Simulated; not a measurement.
# SnSrLi2S4K4Pt2Cl12, r2SCAN: a self-consistent calculation at fixed positions

Program: an electronic-structure code (development build), plane waves with its own PAW datasets. The cell is a stack of two films. It was generated, and needn't be a real material.

## Input

Lengths are in Å, energies in eV and positions fractional. Keys for the starting density, mixing and convergence are left out.

```yaml
crystal:
  lattice:
    - [6.386285, 0.006763, 0.009262]
    - [2.927303, -5.571506, 0.039226]
    - [0.025358, -0.107949, 17.33326]
  atoms:
    - { symbol: Sn, position: [0.826743, 0.532628, 0.039443] }
    - { symbol: Sr, position: [0.137905, 0.806752, 0.16847] }
    - { symbol: Li, position: [0.500654, 0.16424, 0.0969] }
    - { symbol: Li, position: [0.788629, 0.472113, 0.235642] }
    - { symbol: S, position: [0.870784, 0.120678, 0.048898] }
    - { symbol: S, position: [0.252405, 0.497077, 0.029898] }
    - { symbol: S, position: [0.209057, 0.290883, 0.204566] }
    - { symbol: S, position: [0.662898, 0.745877, 0.14332] }
    - { symbol: K, position: [0.196133, 0.217788, 0.540867] }
    - { symbol: K, position: [0.526178, 0.570666, 0.887033] }
    - { symbol: K, position: [0.521893, 0.574176, 0.371222] }
    - { symbol: K, position: [0.867453, 0.896808, 0.711784] }
    - { symbol: Pt, position: [0.868858, 0.89392, 0.460744] }
    - { symbol: Pt, position: [0.210293, 0.226536, 0.807004] }
    - { symbol: Cl, position: [0.021269, 0.046709, 0.376017] }
    - { symbol: Cl, position: [0.347887, 0.376071, 0.724159] }
    - { symbol: Cl, position: [0.190205, 0.734284, 0.544138] }
    - { symbol: Cl, position: [0.531683, 0.070702, 0.880176] }
    - { symbol: Cl, position: [0.700699, 0.737013, 0.543599] }
    - { symbol: Cl, position: [0.03132, 0.058744, 0.880849] }
    - { symbol: Cl, position: [0.540848, 0.061876, 0.378415] }
    - { symbol: Cl, position: [0.863333, 0.4009, 0.720518] }
    - { symbol: Cl, position: [0.698988, 0.198028, 0.544931] }
    - { symbol: Cl, position: [0.024715, 0.569341, 0.882382] }
    - { symbol: Cl, position: [0.03904, 0.570031, 0.382337] }
    - { symbol: Cl, position: [0.36073, 0.895314, 0.722263] }
kpoints:
  mp_grid: { grid: [3, 3, 1], shift: [0.0, 0.5, 0.5] }
magnetization:
  spin_polarized: false
scf:
  occupations: { method: cold, width: 0.0388 }
  lower_state_search: "off"
hamiltonian:
  pseudopotentials: { kind: paw }
  xc: r2scan
basis:
  ecutwfc: 500
```

## Result

- Free energy: -57901.5775 eV per cell, -2226.9837 eV per atom (its zero depends on the PAW datasets)
- Energy extrapolated to zero smearing: -57901.5795 eV per cell
- Valence electrons: 210
- k-points at the start of the run: 5
- Spin: not polarised

Electrons near each atom are the smooth valence density's integral over a sphere (radii in Å: Sn 1.40, Sr 1.40, Li 1.40, S 1.32, K 1.40, Pt 1.40, Cl 1.28). The spheres may overlap, only waves up to 11 Å⁻¹ are summed, and the values aren't ionic charges.

| Atom | Electrons |
|---|---|
| Sn 1 | 12.29 |
| Sr 2 | 7.98 |
| Li 3 | 2.97 |
| Li 4 | 2.75 |
| S 5 | 5.29 |
| S 6 | 5.23 |
| S 7 | 5.19 |
| S 8 | 5.53 |
| K 9 | 7.82 |
| K 10 | 7.84 |
| K 11 | 7.82 |
| K 12 | 7.82 |
| Pt 13 | 17.45 |
| Pt 14 | 17.43 |
| Cl 15 | 6.37 |
| Cl 16 | 6.49 |
| Cl 17 | 6.28 |
| Cl 18 | 6.34 |
| Cl 19 | 6.32 |
| Cl 20 | 6.33 |
| Cl 21 | 6.26 |
| Cl 22 | 6.21 |
| Cl 23 | 6.32 |
| Cl 24 | 6.26 |
| Cl 25 | 6.31 |
| Cl 26 | 6.24 |

Long-wave Fourier components of the smooth valence density, as its integral over the cell times exp(-iG·r), in electrons:

| h k l | d, Å | Re | Im |
|---|---|---|---|
| 0 0 1 | 17.332 | -6.71 | 18.7 |
| 0 0 2 | 8.666 | 12.3 | 18.9 |
| 0 0 3 | 5.777 | -27.6 | -31.6 |
| 1 0 0 | 5.657 | 24.3 | 1.05 |
| 0 1 0 | 5.574 | 3.69 | -0.10 |
| 1 1 0 | 5.424 | -17.9 | 6.74 |
| 1 0 -1 | 5.383 | -17.8 | -6.28 |
| 1 0 1 | 5.372 | 11.4 | -9.83 |
| 0 1 1 | 5.326 | -4.67 | -7.23 |
| 0 1 -1 | 5.287 | -44.0 | -16.1 |
| 1 1 1 | 5.190 | -1.85 | -32.8 |
| 1 1 -1 | 5.163 | -13.7 | -8.42 |
| 1 0 -2 | 4.744 | 2.16 | 30.2 |
| 1 0 2 | 4.730 | 14.5 | 26.6 |

This state isn't known to be the ground state.
